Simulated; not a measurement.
# Cs4Yb2, r2SCAN +U: a self-consistent calculation at fixed positions

Program: an electronic-structure code (development build), plane waves with its own PAW datasets. The cell is a known structure type with other elements put in, at an estimated volume. It was generated, and needn't be a real material.

## Input

Lengths are in Å, energies in eV and positions fractional. Keys for the starting density, mixing and convergence are left out.

```yaml
crystal:
  lattice:
    - [2.26653679, 6.79961038, -5.51069865]
    - [4.53307359, 0.0, 0.0]
    - [-2.26653679, 2.26653679, 5.51069865]
  atoms:
    - { symbol: Cs, position: [0.3335, 0.333, 0.9995], spin: 0.0 }
    - { symbol: Cs, position: [0.8335, 0.333, 0.4995], spin: 0.0 }
    - { symbol: Cs, position: [0.1665, 0.667, 0.5005], spin: 0.0 }
    - { symbol: Cs, position: [0.6665, 0.667, 0.0005], spin: 0.0 }
    - { symbol: Yb, position: [0.0, 0.0, 0.0], spin: 1.0 }
    - { symbol: Yb, position: [0.5, 0.0, 0.5], spin: -1.0 }
kpoints:
  mp_grid: { grid: [2, 4, 3], shift: [0.5, 0.0, 0.0] }
magnetization:
  spin_polarized: true
scf:
  occupations: { method: fermi_dirac, width: 0.1406 }
hamiltonian:
  pseudopotentials: { kind: paw }
  xc: r2scan
  hubbard:
    projectors: all-electron-ortho-atomic
    sites: [{ species: Yb, l: f, u_eff: 6.14 }]
basis:
  ecutwfc: 500
```

## Result

- Free energy: -50349.2622 eV per cell, -8391.5437 eV per atom (its zero depends on the PAW datasets)
- Energy extrapolated to zero smearing: -50349.0412 eV per cell
- Valence electrons: 84
- k-points at the start of the run: 12
- Spin: collinear
- Total spin moment of the cell: about -1.4 μB

Electrons near each atom are the smooth valence density's integral over a sphere (radii in Å: Cs 1.40, Yb 1.40). The spheres may overlap, only waves up to 11 Å⁻¹ are summed, and the values aren't ionic charges. The spin moments are the program's own, from other spheres that don't overlap.

| Atom | Electrons | Spin moment, μB |
|---|---|---|
| Cs 1 | 6.75 | -0.08 |
| Cs 2 | 6.75 | -0.08 |
| Cs 3 | 6.75 | -0.08 |
| Cs 4 | 6.75 | -0.08 |
| Yb 5 | 22.13 | -0.11 |
| Yb 6 | 22.13 | -0.11 |

Long-wave Fourier components of the smooth valence density, as its integral over the cell times exp(-iG·r), in electrons:

| h k l | d, Å | Re | Im |
|---|---|---|---|
| 1 0 -1 | 5.511 | 29.7 | 0.00 |
| 0 1 0 | 4.192 | 28.9 | 0.00 |
| 1 1 -1 | 4.192 | 28.9 | 0.00 |
| 2 0 0 | 4.192 | 28.9 | 0.00 |
| 1 0 1 | 4.192 | 28.9 | 0.00 |
| 2 1 0 | 3.205 | 47.2 | 0.00 |
| 1 -1 1 | 3.205 | 47.2 | 0.00 |
| 1 -1 -1 | 2.854 | 42.7 | 0.00 |
| 2 1 -2 | 2.854 | 42.7 | 0.00 |
| 3 0 -1 | 2.854 | 42.7 | 0.00 |
| 0 0 2 | 2.854 | 42.7 | 0.00 |
| 2 -1 0 | 2.771 | 26.3 | 0.00 |
| 3 1 -1 | 2.771 | 26.3 | 0.00 |
| 0 1 -2 | 2.771 | 26.3 | 0.00 |

A later search on this cell and these settings reached a lower state, so the state above isn't the ground state.
